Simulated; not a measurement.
# F6NaBiCs2, B3LYP: a self-consistent calculation at fixed positions

Program: an electronic-structure code (development build), plane waves with its own PAW datasets. The cell matches entry 1525828 of the Crystallography Open Database, at 0.976 times its volume per atom.

## Input

Lengths are in Å, energies in eV and positions fractional. Keys for the starting density, mixing and convergence are left out.

```yaml
crystal:
  lattice:
    - [0.0, 4.557357, 4.557357]
    - [4.557357, 0.0, 4.557357]
    - [4.557357, 4.557357, 0.0]
  atoms:
    - { symbol: F, position: [0.76, 0.24, 0.24] }
    - { symbol: F, position: [0.24, 0.76, 0.24] }
    - { symbol: F, position: [0.24, 0.76, 0.76] }
    - { symbol: F, position: [0.76, 0.24, 0.76] }
    - { symbol: F, position: [0.24, 0.24, 0.76] }
    - { symbol: F, position: [0.76, 0.76, 0.24] }
    - { symbol: Na, position: [0.5, 0.5, 0.5] }
    - { symbol: Bi, position: [0.0, 0.0, 0.0] }
    - { symbol: Cs, position: [0.25, 0.25, 0.25] }
    - { symbol: Cs, position: [0.75, 0.75, 0.75] }
kpoints:
  mp_grid: { grid: [2, 2, 2], shift: [0, 0, 0] }
magnetization:
  spin_polarized: false
scf:
  occupations: { method: fermi_dirac, width: 0.0137 }
hamiltonian:
  pseudopotentials: { kind: paw }
  xc: b3lyp
basis:
  ecutwfc: 420
```

## Result

The hybrid ran on the mesh above. Its free energy and density were then corrected to a 4×4×4 mesh, by adding the change that a BLYP run showed between the two meshes.

- Free energy: -30150.5527 eV per cell, -3015.0553 eV per atom (its zero depends on the PAW datasets)
- Valence electrons: 84
- k-points at the start of the run: 3
- Spin: not polarised

Electrons near each atom are the smooth valence density's integral over a sphere (radii in Å: F 0.96, Na 1.40, Bi 1.40, Cs 1.40). The spheres may overlap, only waves up to 11 Å⁻¹ are summed, and the values aren't ionic charges.

| Atom | Electrons |
|---|---|
| F 1 | 6.74 |
| F 2 | 6.74 |
| F 3 | 6.74 |
| F 4 | 6.74 |
| F 5 | 6.74 |
| F 6 | 6.74 |
| Na 7 | 8.31 |
| Bi 8 | 12.78 |
| Cs 9 | 6.69 |
| Cs 10 | 6.69 |

Long-wave Fourier components of the smooth valence density, as its integral over the cell times exp(-iG·r), in electrons:

| h k l | d, Å | Re | Im |
|---|---|---|---|
| 0 0 1 | 5.262 | 6.12 | 0.00 |
| 0 1 0 | 5.262 | 6.12 | 0.00 |
| 1 0 0 | 5.262 | 6.12 | 0.00 |
| 1 1 1 | 5.262 | 6.12 | 0.00 |
| 0 1 1 | 4.557 | 20.6 | 0.00 |
| 1 0 1 | 4.557 | 20.6 | 0.00 |
| 1 1 0 | 4.557 | 20.6 | 0.00 |
| 1 2 1 | 3.223 | 10.8 | 0.00 |
| 2 1 1 | 3.223 | 10.8 | 0.00 |
| 0 1 -1 | 3.223 | 10.8 | 0.00 |
| 1 0 -1 | 3.223 | 10.8 | 0.00 |
| 1 1 2 | 3.223 | 10.8 | 0.00 |
| 1 -1 0 | 3.223 | 10.8 | 0.00 |
| 0 1 2 | 2.748 | 0.09 | 0.00 |

This state isn't known to be the ground state.
